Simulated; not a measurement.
# Ge4As8, a composed functional: a self-consistent calculation at fixed positions

Program: an electronic-structure code (development build), plane waves with its own PAW datasets. The cell is a known structure type with other elements put in, at an estimated volume. It was generated, and needn't be a real material.

## Input

Lengths are in Å, energies in eV and positions fractional. Keys for the starting density, mixing and convergence are left out.

```yaml
crystal:
  lattice:
    - [6.030851, 0.0, 0.0]
    - [0.0, 6.030851, 0.0]
    - [0.0, 0.0, 6.030851]
  atoms:
    - { symbol: Ge, position: [0.0, 0.0, 0.0] }
    - { symbol: Ge, position: [0.5, 0.0, 0.5] }
    - { symbol: Ge, position: [0.5, 0.5, 0.0] }
    - { symbol: Ge, position: [0.0, 0.5, 0.5] }
    - { symbol: As, position: [0.3842, 0.3842, 0.3842] }
    - { symbol: As, position: [0.1158, 0.6158, 0.8842] }
    - { symbol: As, position: [0.8842, 0.1158, 0.6158] }
    - { symbol: As, position: [0.6158, 0.8842, 0.1158] }
    - { symbol: As, position: [0.6158, 0.6158, 0.6158] }
    - { symbol: As, position: [0.8842, 0.3842, 0.1158] }
    - { symbol: As, position: [0.1158, 0.8842, 0.3842] }
    - { symbol: As, position: [0.3842, 0.1158, 0.8842] }
kpoints:
  mp_grid: { grid: [3, 3, 3], shift: [0.5, 0.5, 0.5] }
magnetization:
  spin_polarized: false
scf:
  occupations: { method: fermi_dirac }
  lower_state_search: "off"
hamiltonian:
  pseudopotentials: { kind: paw }
  xc: { exchange: r2scan, correlation: pbe }
basis:
  ecutwfc: 500
```

## Result

- Free energy: -56119.6074 eV per cell, -4676.6340 eV per atom (its zero depends on the PAW datasets)
- Energy extrapolated to zero smearing: -56119.5575 eV per cell
- Valence electrons: 176
- k-points at the start of the run: 4
- Spin: not polarised

Electrons near each atom are the smooth valence density's integral over a sphere (radii in Å: Ge 1.40, As 1.40). The spheres may overlap, only waves up to 11 Å⁻¹ are summed, and the values aren't ionic charges.

| Atom | Electrons |
|---|---|
| Ge 1 | 13.19 |
| Ge 2 | 13.19 |
| Ge 3 | 13.19 |
| Ge 4 | 13.19 |
| As 5 | 14.31 |
| As 6 | 14.31 |
| As 7 | 14.31 |
| As 8 | 14.31 |
| As 9 | 14.31 |
| As 10 | 14.31 |
| As 11 | 14.31 |
| As 12 | 14.31 |

Long-wave Fourier components of the smooth valence density, as its integral over the cell times exp(-iG·r), in electrons:

| h k l | d, Å | Re | Im |
|---|---|---|---|
| 1 1 1 | 3.482 | 5.12 | 0.00 |
| 1 1 -1 | 3.482 | 5.12 | 0.00 |
| 1 -1 1 | 3.482 | 5.12 | 0.00 |
| 1 -1 -1 | 3.482 | 5.12 | 0.00 |
| 0 0 2 | 3.015 | 48.1 | 0.00 |
| 0 2 0 | 3.015 | 48.1 | 0.00 |
| 2 0 0 | 3.015 | 48.1 | 0.00 |
| 0 2 1 | 2.697 | 49.4 | 0.00 |
| 0 2 -1 | 2.697 | -49.4 | 0.00 |
| 1 0 2 | 2.697 | 49.4 | 0.00 |
| 1 0 -2 | 2.697 | -49.4 | 0.00 |
| 2 1 0 | 2.697 | 49.4 | 0.00 |
| 2 -1 0 | 2.697 | -49.4 | 0.00 |
| 1 1 2 | 2.462 | -34.4 | 0.00 |

This state isn't known to be the ground state.
